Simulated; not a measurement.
# Si4Ta4Rh4, a composed functional: a self-consistent calculation at fixed positions

Program: an electronic-structure code (development build), plane waves with its own PAW datasets. The cell is strained, with displaced atoms. It was generated, and needn't be a real material.

## Input

Lengths are in Å, energies in eV and positions fractional. Keys for the starting density, mixing and convergence are left out.

```yaml
crystal:
  lattice:
    - [6.413797, -0.021442, -0.000813]
    - [-0.01262, 3.763957, 0.003623]
    - [-0.000932, 0.007056, 7.347751]
  atoms:
    - { symbol: Si, position: [0.778981, 0.247053, 0.631582] }
    - { symbol: Si, position: [0.720271, 0.757394, 0.14556] }
    - { symbol: Si, position: [0.281121, 0.260928, 0.866056] }
    - { symbol: Si, position: [0.216843, 0.763502, 0.358414] }
    - { symbol: Ta, position: [0.028753, 0.246934, 0.180799] }
    - { symbol: Ta, position: [0.471827, 0.741702, 0.672199] }
    - { symbol: Ta, position: [0.516007, 0.260926, 0.320781] }
    - { symbol: Ta, position: [0.969067, 0.763075, 0.820701] }
    - { symbol: Rh, position: [0.129991, 0.250692, 0.564741] }
    - { symbol: Rh, position: [0.35657, 0.73827, 0.068571] }
    - { symbol: Rh, position: [0.643968, 0.251949, 0.941035] }
    - { symbol: Rh, position: [0.852243, 0.752285, 0.433539] }
kpoints:
  mp_grid: { grid: [3, 5, 3], shift: [0.0, 0.0, 0.0] }
magnetization:
  spin_polarized: false
scf:
  occupations: { method: fermi_dirac, width: 0.0116 }
  lower_state_search: "off"
hamiltonian:
  pseudopotentials: { kind: paw }
  xc: { exchange: r2scan, correlation: pbe }
basis:
  ecutwfc: 500
```

## Result

- Free energy: -67993.3594 eV per cell, -5666.1133 eV per atom (its zero depends on the PAW datasets)
- Energy extrapolated to zero smearing: -67993.3588 eV per cell
- Valence electrons: 136
- k-points at the start of the run: 23
- Spin: not polarised

Electrons near each atom are the smooth valence density's integral over a sphere (radii in Å: Si 1.40, Ta 1.40, Rh 1.40). The spheres may overlap, only waves up to 11 Å⁻¹ are summed, and the values aren't ionic charges.

| Atom | Electrons |
|---|---|
| Si 1 | 4.18 |
| Si 2 | 4.19 |
| Si 3 | 4.07 |
| Si 4 | 4.21 |
| Ta 5 | 11.14 |
| Ta 6 | 11.07 |
| Ta 7 | 11.14 |
| Ta 8 | 11.08 |
| Rh 9 | 16.73 |
| Rh 10 | 16.76 |
| Rh 11 | 16.67 |
| Rh 12 | 16.80 |

Long-wave Fourier components of the smooth valence density, as the integral over the cell of the density times exp(-iG·r), in electrons:

| h k l | d, Å | Re | Im |
|---|---|---|---|
| 0 0 1 | 7.348 | -0.53 | -1.59 |
| 1 0 0 | 6.414 | 0.55 | 0.47 |
| 1 0 -1 | 4.832 | -16.2 | -1.44 |
| 1 0 1 | 4.831 | -17.8 | 0.67 |
| 0 1 0 | 3.764 | -0.96 | -0.07 |
| 0 0 2 | 3.674 | 13.1 | -1.17 |
| 0 1 1 | 3.353 | -3.93 | 0.05 |
| 0 1 -1 | 3.347 | 3.07 | -1.05 |
| 1 -1 0 | 3.256 | 2.58 | 1.83 |
| 1 1 0 | 3.237 | 2.06 | -0.03 |
| 2 0 0 | 3.207 | 12.5 | 0.73 |
| 1 0 -2 | 3.188 | 23.5 | 1.02 |
| 1 0 2 | 3.188 | -24.3 | 1.76 |
| 1 -1 -1 | 2.979 | -25.2 | -0.53 |

This state isn't known to be the ground state.
